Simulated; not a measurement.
# OsLaAl8Co2, r2SCAN +U: a self-consistent calculation at fixed positions

Program: an electronic-structure code (development build), plane waves with its own PAW datasets. The cell is a crystal's, with a point defect. It was generated, and needn't be a real material.

## Input

Lengths are in Å, energies in eV and positions fractional. Keys for the starting density, mixing and convergence are left out.

```yaml
crystal:
  lattice:
    - [7.100879, 0.018889, 0.009135]
    - [0.010012, 3.833346, 0.043868]
    - [0.00833, 0.075473, 6.659448]
  atoms:
    - { symbol: Os, position: [0.271421, 0.024878, 0.41246] }
    - { symbol: La, position: [0.729345, 0.102672, 0.602621] }
    - { symbol: Al, position: [0.043644, 0.975332, 0.014476] }
    - { symbol: Al, position: [0.49411, 0.961486, 0.004705] }
    - { symbol: Al, position: [0.257901, 0.480992, 0.025634] }
    - { symbol: Al, position: [0.753445, 0.545226, 0.95684] }
    - { symbol: Co, position: [0.250619, 0.975958, 0.767991] }
    - { symbol: Co, position: [0.73864, 0.958088, 0.172422] }
    - { symbol: Al, position: [0.025627, 0.475565, 0.729317] }
    - { symbol: Al, position: [0.453935, 0.471597, 0.686225] }
    - { symbol: Al, position: [0.562711, 0.509884, 0.331691] }
    - { symbol: Al, position: [0.932979, 0.499983, 0.270916] }
kpoints:
  mp_grid: { grid: [3, 5, 3], shift: [0.0, 0.5, 0.5] }
magnetization:
  spin_polarized: false
scf:
  occupations: { method: gaussian, width: 0.0172 }
  lower_state_search: "off"
hamiltonian:
  pseudopotentials: { kind: paw }
  xc: r2scan
  hubbard:
    projectors: all-electron-ortho-atomic
    sites: [{ species: Co, l: d, u: 5.6, j: 0.43 }]
basis:
  ecutwfc: 500
```

## Result

- Free energy: -32237.9835 eV per cell, -2686.4986 eV per atom (its zero depends on the PAW datasets)
- Energy extrapolated to zero smearing: -32237.9827 eV per cell
- Valence electrons: 85
- k-points at the start of the run: 23
- Spin: not polarised

Electrons near each atom are the smooth valence density's integral over a sphere (radii in Å: Os 1.40, La 1.40, Al 1.40, Co 1.39). The spheres may overlap, only waves up to 11 Å⁻¹ are summed, and the values aren't ionic charges.

| Atom | Electrons |
|---|---|
| Os 1 | 14.54 |
| La 2 | 8.64 |
| Al 3 | 2.69 |
| Al 4 | 2.81 |
| Al 5 | 2.54 |
| Al 6 | 2.75 |
| Co 7 | 17.53 |
| Co 8 | 17.59 |
| Al 9 | 2.39 |
| Al 10 | 2.61 |
| Al 11 | 2.45 |
| Al 12 | 2.34 |

Eigenvalues of the Hubbard occupation matrices (for one spin):

- Co 7 3d: 0.78 0.79 0.84 0.85 0.87
- Co 8 3d: 0.79 0.80 0.84 0.87 0.89

Long-wave Fourier components of the smooth valence density, as its integral over the cell times exp(-iG·r), in electrons:

| h k l | d, Å | Re | Im |
|---|---|---|---|
| 1 0 0 | 7.101 | -4.44 | -5.22 |
| 0 0 1 | 6.658 | -3.66 | -0.28 |
| 1 0 1 | 4.863 | 21.3 | 10.8 |
| 1 0 -1 | 4.851 | -16.0 | 8.57 |
| 0 1 0 | 3.833 | 38.9 | 0.99 |
| 2 0 0 | 3.550 | -40.0 | -0.47 |
| 1 1 0 | 3.380 | -3.40 | -6.79 |
| 1 -1 0 | 3.365 | -2.26 | -7.23 |
| 0 1 1 | 3.355 | -0.72 | 4.65 |
| 0 0 2 | 3.329 | -14.1 | -3.62 |
| 0 1 -1 | 3.289 | -5.10 | 7.41 |
| 2 0 1 | 3.136 | 3.10 | -1.40 |
| 2 0 -1 | 3.130 | 2.71 | -3.19 |
| 1 1 1 | 3.040 | 14.6 | 17.0 |

This state isn't known to be the ground state.
